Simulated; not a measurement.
# Zr2CuHf, HSE06: a self-consistent calculation at fixed positions

Program: an electronic-structure code (development build), plane waves with its own PAW datasets. The cell is a known structure type with other elements put in, then strained and with its atoms displaced. It was generated, and needn't be a real material.

## Input

Lengths are in Å, energies in eV and positions fractional. Keys for the starting density, mixing and convergence are left out.

```yaml
crystal:
  lattice:
    - [-0.18109, 3.340975, 3.260453]
    - [3.065771, -0.113918, 3.193281]
    - [3.06697, 3.275002, -0.115117]
  atoms:
    - { symbol: Zr, position: [0.011763, 0.003621, 0.98711], spin: 0.0 }
    - { symbol: Zr, position: [0.762142, 0.778207, 0.728929], spin: 0.0 }
    - { symbol: Cu, position: [0.515389, 0.479243, 0.480645], spin: 1.0 }
    - { symbol: Hf, position: [0.277483, 0.224359, 0.266519], spin: 0.0 }
kpoints:
  mp_grid: { grid: [3, 3, 3], shift: [0, 0, 0] }
magnetization:
  spin_polarized: true
scf:
  occupations: { method: fermi_dirac }
hamiltonian:
  pseudopotentials: { kind: paw }
  xc: hse06
basis:
  ecutwfc: 420
```

## Result

The hybrid ran on the mesh above. Its free energy and density were then corrected to a 5×5×5 mesh, by adding the change that a PBE run showed between the two meshes.

- Free energy: -30716.0711 eV per cell, -7679.0178 eV per atom (its zero depends on the PAW datasets)
- Valence electrons: 69
- k-points at the start of the run: 14
- Spin: collinear, with every site's spin moment under 0.01 μB

Electrons near each atom are the smooth valence density's integral over a sphere (radii in Å: Zr 1.40, Cu 1.40, Hf 1.40). The spheres may overlap, only waves up to 11 Å⁻¹ are summed, and the values aren't ionic charges.

| Atom | Electrons |
|---|---|
| Zr 1 | 10.59 |
| Zr 2 | 10.32 |
| Cu 3 | 18.83 |
| Hf 4 | 24.25 |

Long-wave Fourier components of the smooth valence density, as its integral over the cell times exp(-iG·r), in electrons:

| h k l | d, Å | Re | Im |
|---|---|---|---|
| 1 0 0 | 3.894 | -11.2 | -11.2 |
| 0 0 1 | 3.788 | -11.4 | -13.6 |
| 0 1 0 | 3.781 | -3.75 | -14.5 |
| 1 1 1 | 3.610 | -6.96 | 9.55 |
| 1 0 1 | 3.361 | -2.55 | 5.16 |
| 1 1 0 | 3.280 | -2.96 | 1.74 |
| 0 1 1 | 3.150 | -3.37 | 3.36 |
| 0 1 -1 | 2.367 | 35.1 | 2.16 |
| 1 -1 0 | 2.365 | 34.7 | -7.41 |
| 1 0 -1 | 2.340 | 34.8 | -5.25 |
| 2 1 1 | 2.328 | 34.4 | -4.45 |
| 1 1 2 | 2.237 | 32.9 | 0.71 |
| 1 2 1 | 2.210 | 32.7 | 2.82 |
| 2 0 1 | 2.044 | -2.93 | 8.53 |

This state isn't known to be the ground state.
